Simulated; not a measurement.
# V2O6Cr2, LDA: a self-consistent calculation at fixed positions

Program: an electronic-structure code (development build), plane waves with its own PAW datasets. The cell is a known structure type with other elements put in, at an estimated volume. It was generated, and needn't be a real material.

## Input

Lengths are in Å, energies in eV and positions fractional. Keys for the starting density, mixing and convergence are left out.

```yaml
crystal:
  lattice:
    - [2.49703374, 4.32498772, 0.0]
    - [-2.49703374, 4.32498772, 0.0]
    - [0.0, -2.88332548, 4.72136528]
  atoms:
    - { symbol: V, position: [0.14183, 0.14183, 0.42549] }
    - { symbol: V, position: [0.85817, 0.85817, 0.57451] }
    - { symbol: O, position: [0.44695, 0.71405, 0.2295] }
    - { symbol: O, position: [0.0685, 0.44695, 0.2295] }
    - { symbol: O, position: [0.71405, 0.0685, 0.2295] }
    - { symbol: O, position: [0.55305, 0.28595, 0.7705] }
    - { symbol: O, position: [0.9315, 0.55305, 0.7705] }
    - { symbol: O, position: [0.28595, 0.9315, 0.7705] }
    - { symbol: Cr, position: [0.35471, 0.35471, 0.06413] }
    - { symbol: Cr, position: [0.64529, 0.64529, 0.93587] }
kpoints:
  mp_grid: { grid: [4, 4, 4], shift: [0.0, 0.0, 0.5] }
magnetization:
  spin_polarized: false
scf:
  occupations: { method: fermi_dirac }
  lower_state_search: "off"
hamiltonian:
  pseudopotentials: { kind: paw }
  xc: lda
basis:
  ecutwfc: 420
```

## Result

- Free energy: -15701.0505 eV per cell, -1570.1051 eV per atom (its zero depends on the PAW datasets)
- Energy extrapolated to zero smearing: -15700.8128 eV per cell
- Valence electrons: 90
- k-points at the start of the run: 12
- Spin: not polarised

Electrons near each atom are the smooth valence density's integral over a sphere (radii in Å: V 1.40, O 0.95, Cr 1.40). The spheres may overlap, only waves up to 11 Å⁻¹ are summed, and the values aren't ionic charges.

| Atom | Electrons |
|---|---|
| V 1 | 12.29 |
| V 2 | 12.29 |
| O 3 | 5.70 |
| O 4 | 5.70 |
| O 5 | 5.70 |
| O 6 | 5.70 |
| O 7 | 5.70 |
| O 8 | 5.70 |
| Cr 9 | 14.92 |
| Cr 10 | 14.92 |

Long-wave Fourier components of the smooth valence density, as its integral over the cell times exp(-iG·r), in electrons:

| h k l | d, Å | Re | Im |
|---|---|---|---|
| 0 0 1 | 4.721 | 6.60 | 0.00 |
| 0 1 0 | 4.136 | -3.64 | 0.00 |
| 1 0 0 | 4.136 | -3.64 | 0.00 |
| 1 1 -1 | 4.136 | -3.64 | 0.00 |
| 0 1 -1 | 3.691 | -11.7 | 0.00 |
| 1 0 -1 | 3.691 | -11.7 | 0.00 |
| 1 1 0 | 3.691 | -11.7 | 0.00 |
| 0 1 1 | 2.740 | -27.7 | 0.00 |
| 1 0 1 | 2.740 | -27.7 | 0.00 |
| 1 1 -2 | 2.740 | -27.7 | 0.00 |
| 1 2 -1 | 2.497 | 19.5 | 0.00 |
| 1 -1 0 | 2.497 | 19.5 | 0.00 |
| 2 1 -1 | 2.497 | 19.5 | 0.00 |
| 0 1 -2 | 2.370 | 0.27 | 0.00 |

This state isn't known to be the ground state.
